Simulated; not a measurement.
# SiNCl, PBE: a self-consistent calculation at fixed positions

Program: an electronic-structure code (development build), plane waves with its own PAW datasets. The system is an isolated atom, molecule or cluster in a periodic box.

## Input

Lengths are in Å, energies in eV and positions fractional. Keys for the starting density, mixing and convergence are left out.

```yaml
crystal:
  lattice:
    - [9.64061, 0.0, 0.0]
    - [0.0, 10.721701, 0.0]
    - [0.0, 0.0, 11.37902]
  atoms:
    - { symbol: Si, position: [0.45763384, 0.533554425, 0.445459225] }
    - { symbol: "N", position: [0.54236616, 0.41148969, 0.387719632] }
    - { symbol: Cl, position: [0.494547534, 0.58851031, 0.612280368] }
kpoints:
  mp_grid: { grid: [1, 1, 1], shift: [0.0, 0.0, 0.0] }
magnetization:
  spin_polarized: false
scf:
  occupations: { method: gaussian, width: 0.1633 }
  lower_state_search: "off"
hamiltonian:
  pseudopotentials: { kind: paw }
  xc: pbe
basis:
  ecutwfc: 420
```

## Result

- Free energy: -2095.8983 eV per cell, -698.6328 eV per atom (its zero depends on the PAW datasets)
- Energy extrapolated to zero smearing: -2095.8978 eV per cell
- Valence electrons: 16
- k-points at the start of the run: 1
- Spin: not polarised

Electrons near each atom are the smooth valence density's integral over a sphere (radii in Å: Si 1.40, N 1.02, Cl 1.28). The spheres may overlap, only waves up to 11 Å⁻¹ are summed, and the values aren't ionic charges.

| Atom | Electrons |
|---|---|
| Si 1 | 3.96 |
| N 2 | 4.53 |
| Cl 3 | 6.25 |

Long-wave Fourier components of the smooth valence density, as its integral over the cell times exp(-iG·r), in electrons:

| h k l | d, Å | Re | Im |
|---|---|---|---|
| 0 0 1 | 11.379 | -12.1 | -0.18 |
| 0 1 0 | 10.722 | -13.2 | 1.43 |
| 1 0 0 | 9.641 | -14.6 | 0.27 |
| 0 1 1 | 7.803 | 6.33 | -0.85 |
| 0 1 -1 | 7.803 | 13.7 | -1.41 |
| 1 0 1 | 7.356 | 11.7 | -0.07 |
| 1 0 -1 | 7.356 | 10.3 | -0.13 |
| 1 1 0 | 7.169 | 12.9 | -1.50 |
| 1 -1 0 | 7.169 | 11.1 | 1.11 |
| 1 1 1 | 6.065 | -6.94 | 0.55 |
| 1 1 -1 | 6.065 | -12.6 | 1.60 |
| 1 -1 1 | 6.065 | -12.4 | -0.74 |
| 1 -1 -1 | 6.065 | -4.41 | -1.20 |
| 0 0 2 | 5.689 | 3.54 | 0.45 |

This state isn't known to be the ground state.
